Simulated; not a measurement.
# Pt3Mg3Nd3, a composed functional +U: a self-consistent calculation at fixed positions

Program: an electronic-structure code (development build), plane waves with its own PAW datasets. The cell is strained, with displaced atoms. It was generated, and needn't be a real material.

## Input

Lengths are in Å, energies in eV and positions fractional. Keys for the starting density, mixing and convergence are left out.

```yaml
crystal:
  lattice:
    - [7.477814, -0.000869, 0.006861]
    - [-3.739659, 6.541951, 0.00818]
    - [0.003771, 0.007368, 4.105882]
  atoms:
    - { symbol: Pt, position: [0.331359, 0.672963, 0.510858] }
    - { symbol: Pt, position: [0.672154, 0.335563, 0.519355] }
    - { symbol: Mg, position: [0.235453, 0.996454, 0.494254] }
    - { symbol: Mg, position: [0.751429, 0.75389, 0.503061] }
    - { symbol: Mg, position: [0.007425, 0.248139, 0.502381] }
    - { symbol: Pt, position: [0.001793, 0.997258, 0.99735] }
    - { symbol: Nd, position: [0.583719, 0.988352, 0.998113] }
    - { symbol: Nd, position: [0.419251, 0.423196, 0.001032] }
    - { symbol: Nd, position: [0.004708, 0.585823, 0.987624] }
kpoints:
  mp_grid: { grid: [3, 3, 5], shift: [0.5, 0.0, 0.5] }
magnetization:
  spin_polarized: false
scf:
  occupations: { method: fermi_dirac }
hamiltonian:
  pseudopotentials: { kind: paw }
  xc: { exchange: r2scan, correlation: pbe }
  hubbard:
    projectors: all-electron-ortho-atomic
    sites: [{ species: Nd, l: f, u_eff: 5.18 }]
basis:
  ecutwfc: 500
```

## Result

- Free energy: -65410.3794 eV per cell, -7267.8199 eV per atom (its zero depends on the PAW datasets)
- Energy extrapolated to zero smearing: -65410.2203 eV per cell
- Valence electrons: 126
- k-points at the start of the run: 23
- Spin: not polarised

Electrons near each atom are the smooth valence density's integral over a sphere (radii in Å: Pt 1.40, Mg 1.40, Nd 1.40). The spheres may overlap, only waves up to 11 Å⁻¹ are summed, and the values aren't ionic charges.

| Atom | Electrons |
|---|---|
| Pt 1 | 17.11 |
| Pt 2 | 17.05 |
| Mg 3 | 9.06 |
| Mg 4 | 9.06 |
| Mg 5 | 9.04 |
| Pt 6 | 17.09 |
| Nd 7 | 11.62 |
| Nd 8 | 11.62 |
| Nd 9 | 11.63 |

Eigenvalues of the Hubbard occupation matrices (for one spin):

- Nd 7 4f: 0.00 0.00 0.01 0.01 0.01 0.78 0.99
- Nd 8 4f: 0.00 0.00 0.01 0.01 0.01 0.79 0.99
- Nd 9 4f: 0.00 0.00 0.01 0.01 0.01 0.77 0.99

Long-wave Fourier components of the smooth valence density, as its integral over the cell times exp(-iG·r), in electrons:

| h k l | d, Å | Re | Im |
|---|---|---|---|
| 0 1 0 | 6.542 | 1.13 | 2.33 |
| 1 -1 0 | 6.493 | 1.16 | 0.58 |
| 1 0 0 | 6.492 | 2.10 | -0.54 |
| 0 0 1 | 4.106 | -10.7 | 3.59 |
| 1 -2 0 | 3.768 | 22.1 | 1.67 |
| 1 1 0 | 3.767 | 21.9 | -1.01 |
| 2 -1 0 | 3.739 | 21.0 | -1.72 |
| 0 1 1 | 3.483 | 11.0 | -1.03 |
| 1 0 1 | 3.475 | 9.04 | -0.28 |
| 0 1 -1 | 3.472 | 10.6 | 2.21 |
| 1 -1 -1 | 3.470 | 11.1 | 2.02 |
| 1 -1 1 | 3.470 | 11.9 | -1.10 |
| 1 0 -1 | 3.465 | 11.1 | 0.27 |
| 0 2 0 | 3.271 | 6.99 | 2.24 |

A later search on this cell and these settings reached a state 2.9 meV per atom lower, so the state above isn't the ground state.
